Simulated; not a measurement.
# Ni2F2, a composed functional: a self-consistent calculation at fixed positions

Program: an electronic-structure code (development build), plane waves with its own PAW datasets. The cell is a known structure type with other elements put in, then strained and with its atoms displaced. It was generated, and needn't be a real material.

## Input

Lengths are in Å, energies in eV and positions fractional. Keys for the starting density, mixing and convergence are left out.

```yaml
crystal:
  lattice:
    - [1.709789, 2.950328, 0.016415]
    - [-1.697151, 2.943032, 0.002658]
    - [0.022309, 0.017858, 5.612114]
  atoms:
    - { symbol: Ni, position: [0.248204, 0.412894, 0.013864] }
    - { symbol: Ni, position: [0.634721, 0.607993, 0.459356] }
    - { symbol: F, position: [0.358611, 0.300956, 0.392112] }
    - { symbol: F, position: [0.753103, 0.568468, 0.892534] }
kpoints:
  mp_grid: { grid: [4, 4, 2], shift: [0, 0, 0] }
magnetization:
  spin_polarized: false
scf:
  occupations: { method: gaussian, width: 0.1504 }
hamiltonian:
  pseudopotentials: { kind: paw }
  xc:
    exchange: pbe
    correlation: pbe
    exx: { coeff: 0.286, omega: 0.247 }
basis:
  ecutwfc: 420
```

## Result

The hybrid ran on the mesh above. Its free energy and density were then corrected to a 6×6×3 mesh, by adding the change that a PBE run showed between the two meshes.

- Free energy: -13286.7822 eV per cell, -3321.6955 eV per atom (its zero depends on the PAW datasets)
- Valence electrons: 50
- k-points at the start of the run: 20
- Spin: not polarised

Electrons near each atom are the smooth valence density's integral over a sphere (radii in Å: Ni 1.38, F 0.96). The spheres may overlap, only waves up to 11 Å⁻¹ are summed, and the values aren't ionic charges.

| Atom | Electrons |
|---|---|
| Ni 1 | 18.02 |
| Ni 2 | 17.65 |
| F 3 | 6.82 |
| F 4 | 6.85 |

Long-wave Fourier components of the smooth valence density, as its integral over the cell times exp(-iG·r), in electrons:

| h k l | d, Å | Re | Im |
|---|---|---|---|
| 0 0 1 | 5.612 | 0.51 | -5.57 |
| 1 0 0 | 2.955 | -12.1 | -2.24 |
| 1 1 0 | 2.947 | -11.8 | -2.55 |
| 0 1 0 | 2.944 | -28.6 | -1.38 |
| 0 0 2 | 2.806 | 26.6 | 14.5 |
| 1 0 1 | 2.626 | 6.61 | -10.8 |
| 1 1 1 | 2.616 | -3.80 | 17.1 |
| 0 1 -1 | 2.611 | -0.72 | -10.4 |
| 1 0 -1 | 2.604 | 15.2 | -19.0 |
| 0 1 1 | 2.603 | -6.28 | -7.24 |
| 1 1 -1 | 2.602 | -10.1 | 15.4 |
| 1 0 2 | 2.045 | -13.5 | -9.57 |
| 1 1 2 | 2.038 | 1.08 | -3.14 |
| 0 1 -2 | 2.035 | -15.3 | 7.22 |

This state isn't known to be the ground state.
